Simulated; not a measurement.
# BrOC7H4, a composed functional: a self-consistent calculation at fixed positions

Program: an electronic-structure code (development build), plane waves with its own PAW datasets. The cell is a known structure type with other elements put in, at an estimated volume. It was generated, and needn't be a real material.

## Input

Lengths are in Å, energies in eV and positions fractional. Keys for the starting density, mixing and convergence are left out.

```yaml
crystal:
  lattice:
    - [4.754355, 4.269641, 0.0]
    - [4.754355, -4.269641, 0.0]
    - [0.02124, 0.0, -4.125479]
  atoms:
    - { symbol: Br, position: [0.10141, 0.10141, 0.01163] }
    - { symbol: O, position: [0.771, 0.771, 0.818] }
    - { symbol: C, position: [0.2787, 0.2787, 0.214] }
    - { symbol: C, position: [0.4818, 0.1998, 0.29] }
    - { symbol: C, position: [0.1998, 0.4818, 0.29] }
    - { symbol: H, position: [0.540065, 0.042613, 0.225478] }
    - { symbol: H, position: [0.042613, 0.540065, 0.225478] }
    - { symbol: C, position: [0.61, 0.3276, 0.452] }
    - { symbol: C, position: [0.3276, 0.61, 0.452] }
    - { symbol: H, position: [0.767439, 0.268779, 0.514226] }
    - { symbol: H, position: [0.268779, 0.767439, 0.514226] }
    - { symbol: C, position: [0.5322, 0.5322, 0.533] }
    - { symbol: C, position: [0.6666, 0.6666, 0.691] }
kpoints:
  mp_grid: { grid: [3, 3, 4], shift: [0.0, 0.0, 0.5] }
magnetization:
  spin_polarized: false
scf:
  occupations: { method: fermi_dirac }
  lower_state_search: "off"
hamiltonian:
  pseudopotentials: { kind: paw }
  xc: { exchange: { rpw86: 0.8, pbe: 0.2 }, correlation: pbe }
basis:
  ecutwfc: 420
```

## Result

- Free energy: -5220.3135 eV per cell, -401.5626 eV per atom (its zero depends on the PAW datasets)
- Energy extrapolated to zero smearing: -5220.2603 eV per cell
- Valence electrons: 45
- k-points at the start of the run: 12
- Spin: not polarised

Electrons near each atom are the smooth valence density's integral over a sphere (radii in Å: Br 1.40, O 0.95, C 1.06, H 0.66). The spheres may overlap, only waves up to 11 Å⁻¹ are summed, and the values aren't ionic charges.

| Atom | Electrons |
|---|---|
| Br 1 | 6.23 |
| O 2 | 6.04 |
| C 3 | 4.63 |
| C 4 | 4.76 |
| C 5 | 4.76 |
| H 6 | 0.90 |
| H 7 | 0.90 |
| C 8 | 4.73 |
| C 9 | 4.73 |
| H 10 | 0.90 |
| H 11 | 0.90 |
| C 12 | 4.85 |
| C 13 | 5.25 |

Long-wave Fourier components of the smooth valence density, as its integral over the cell times exp(-iG·r), in electrons:

| h k l | d, Å | Re | Im |
|---|---|---|---|
| 0 1 0 | 6.353 | -7.24 | -2.36 |
| 1 0 0 | 6.353 | -7.24 | -2.36 |
| 1 1 0 | 4.754 | -1.66 | 2.75 |
| 1 -1 0 | 4.270 | 12.9 | 0.00 |
| 0 0 1 | 4.125 | -5.30 | -4.35 |
| 0 1 1 | 3.466 | -2.32 | 1.16 |
| 1 0 1 | 3.466 | -2.32 | 1.16 |
| 0 1 -1 | 3.455 | 21.4 | -2.53 |
| 1 0 -1 | 3.455 | 21.4 | -2.53 |
| 0 2 0 | 3.177 | -5.34 | -5.66 |
| 2 0 0 | 3.177 | -5.34 | -5.66 |
| 1 1 1 | 3.124 | -1.30 | -3.66 |
| 1 1 -1 | 3.108 | -15.3 | -2.45 |
| 1 2 0 | 2.971 | -0.76 | -5.38 |

This state isn't known to be the ground state.
